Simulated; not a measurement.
# Cu2F6, r2SCAN: a self-consistent calculation at fixed positions

Program: an electronic-structure code (development build), plane waves with its own PAW datasets. The cell is a known structure type with other elements put in, at an estimated volume. It was generated, and needn't be a real material.

## Input

Lengths are in Å, energies in eV and positions fractional. Keys for the starting density, mixing and convergence are left out.

```yaml
crystal:
  lattice:
    - [0.0, 3.74821822, 3.74821822]
    - [3.74821822, 0.0, 3.74821822]
    - [3.74821822, 3.74821822, 0.0]
  atoms:
    - { symbol: Cu, position: [0.0, 0.0, 0.0], spin: 2.0 }
    - { symbol: Cu, position: [0.5, 0.5, 0.5], spin: 2.0 }
    - { symbol: F, position: [0.75, 0.25, 0.25] }
    - { symbol: F, position: [0.25, 0.75, 0.75] }
    - { symbol: F, position: [0.25, 0.75, 0.25] }
    - { symbol: F, position: [0.75, 0.25, 0.75] }
    - { symbol: F, position: [0.25, 0.25, 0.75] }
    - { symbol: F, position: [0.75, 0.75, 0.25] }
kpoints:
  mp_grid: { grid: [4, 4, 4], shift: [0.0, 0.0, 0.0] }
magnetization:
  spin_polarized: true
scf:
  occupations: { method: fermi_dirac, width: 0.0248 }
hamiltonian:
  pseudopotentials: { kind: paw }
  xc: r2scan
basis:
  ecutwfc: 500
```

## Result

- Free energy: -18116.5098 eV per cell, -2264.5637 eV per atom (its zero depends on the PAW datasets)
- Energy extrapolated to zero smearing: -18116.5098 eV per cell
- Valence electrons: 80
- k-points at the start of the run: 36 (the crystal's symmetry wasn't imposed)
- Spin: collinear
- Total spin moment of the cell: about 0.0 μB

Electrons near each atom are the smooth valence density's integral over a sphere (radii in Å: Cu 1.40, F 0.96). The spheres may overlap, only waves up to 11 Å⁻¹ are summed, and the values aren't ionic charges. The spin moments are the program's own, from other spheres that don't overlap.

| Atom | Electrons | Spin moment, μB |
|---|---|---|
| Cu 1 | 19.60 | -1.07 |
| Cu 2 | 19.60 | 1.07 |
| F 3 | 6.72 | 0.00 |
| F 4 | 6.72 | 0.00 |
| F 5 | 6.72 | 0.00 |
| F 6 | 6.72 | 0.00 |
| F 7 | 6.72 | 0.00 |
| F 8 | 6.72 | 0.00 |

Long-wave Fourier components of the smooth valence density, as its integral over the cell times exp(-iG·r), in electrons:

| h k l | d, Å | Re | Im |
|---|---|---|---|
| 0 1 1 | 3.748 | 42.7 | 0.00 |
| 1 0 1 | 3.748 | 42.7 | 0.00 |
| 1 1 0 | 3.748 | 42.7 | 0.00 |
| 0 1 -1 | 2.650 | 16.5 | 0.00 |
| 1 0 -1 | 2.650 | 16.5 | 0.00 |
| 1 1 2 | 2.650 | 16.5 | 0.00 |
| 1 2 1 | 2.650 | 16.5 | 0.00 |
| 1 -1 0 | 2.650 | 16.5 | 0.00 |
| 2 1 1 | 2.650 | 16.5 | 0.00 |
| 0 0 2 | 2.164 | -2.03 | 0.00 |
| 0 2 0 | 2.164 | -2.03 | 0.00 |
| 2 0 0 | 2.164 | -2.03 | 0.00 |
| 2 2 2 | 2.164 | -2.03 | 0.00 |
| 0 2 2 | 1.874 | 43.6 | 0.00 |

This state isn't known to be the ground state.
